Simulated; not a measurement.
# Pd4Ce2In2, PBE: a self-consistent calculation at fixed positions

Program: an electronic-structure code (development build), plane waves with its own PAW datasets. The cell matches entry 1528222 of the Crystallography Open Database, at 1.026 times its volume per atom.

## Input

Lengths are in Å, energies in eV and positions fractional. Keys for the starting density, mixing and convergence are left out.

```yaml
crystal:
  lattice:
    - [2.333255, 4.041313, 0.0]
    - [-2.333255, 4.041313, 0.0]
    - [0.0, 0.0, 9.275635]
  atoms:
    - { symbol: Pd, position: [0.3333, 0.3334, 0.5775] }
    - { symbol: Pd, position: [0.6666, 0.6667, 0.0775] }
    - { symbol: Pd, position: [0.3333, 0.3334, 0.9225] }
    - { symbol: Pd, position: [0.6667, 0.6667, 0.4225] }
    - { symbol: Ce, position: [0.3333, 0.3334, 0.25] }
    - { symbol: Ce, position: [0.6666, 0.6667, 0.75] }
    - { symbol: In, position: [0.0, 0.0, 0.0] }
    - { symbol: In, position: [0.0, 0.0, 0.5] }
kpoints:
  mp_grid: { grid: [5, 5, 2], shift: [0.0, 0.0, 0.5] }
magnetization:
  spin_polarized: false
scf:
  occupations: { method: fermi_dirac }
  lower_state_search: "off"
hamiltonian:
  pseudopotentials: { kind: paw }
  xc: pbe
basis:
  ecutwfc: 420
```

## Result

- Free energy: -52244.1778 eV per cell, -6530.5222 eV per atom (its zero depends on the PAW datasets)
- Energy extrapolated to zero smearing: -52243.9029 eV per cell
- Valence electrons: 122
- k-points at the start of the run: 25
- Spin: not polarised

Electrons near each atom are the smooth valence density's integral over a sphere (radii in Å: Pd 1.40, Ce 1.40, In 1.40). The spheres may overlap, only waves up to 11 Å⁻¹ are summed, and the values aren't ionic charges.

| Atom | Electrons |
|---|---|
| Pd 1 | 17.30 |
| Pd 2 | 17.30 |
| Pd 3 | 17.30 |
| Pd 4 | 17.30 |
| Ce 5 | 9.28 |
| Ce 6 | 9.28 |
| In 7 | 11.57 |
| In 8 | 11.57 |

Long-wave Fourier components of the smooth valence density, as its integral over the cell times exp(-iG·r), in electrons:

| h k l | d, Å | Re | Im |
|---|---|---|---|
| 0 0 2 | 4.638 | 38.2 | 0.00 |
| 0 1 0 | 4.041 | -16.2 | 0.01 |
| 1 0 0 | 4.041 | -16.2 | -0.01 |
| 1 1 0 | 4.041 | -16.2 | 0.00 |
| 0 1 1 | 3.705 | 11.2 | 0.00 |
| 0 1 -1 | 3.705 | -11.2 | 0.00 |
| 1 0 1 | 3.705 | 11.1 | 0.00 |
| 1 0 -1 | 3.705 | -11.2 | 0.00 |
| 1 1 1 | 3.705 | -11.1 | 0.00 |
| 1 1 -1 | 3.705 | 11.2 | -0.01 |
| 0 1 2 | 3.047 | 6.72 | 0.00 |
| 0 1 -2 | 3.047 | 6.72 | 0.00 |
| 1 0 2 | 3.047 | 6.72 | 0.00 |
| 1 0 -2 | 3.047 | 6.72 | -0.01 |

This state isn't known to be the ground state.
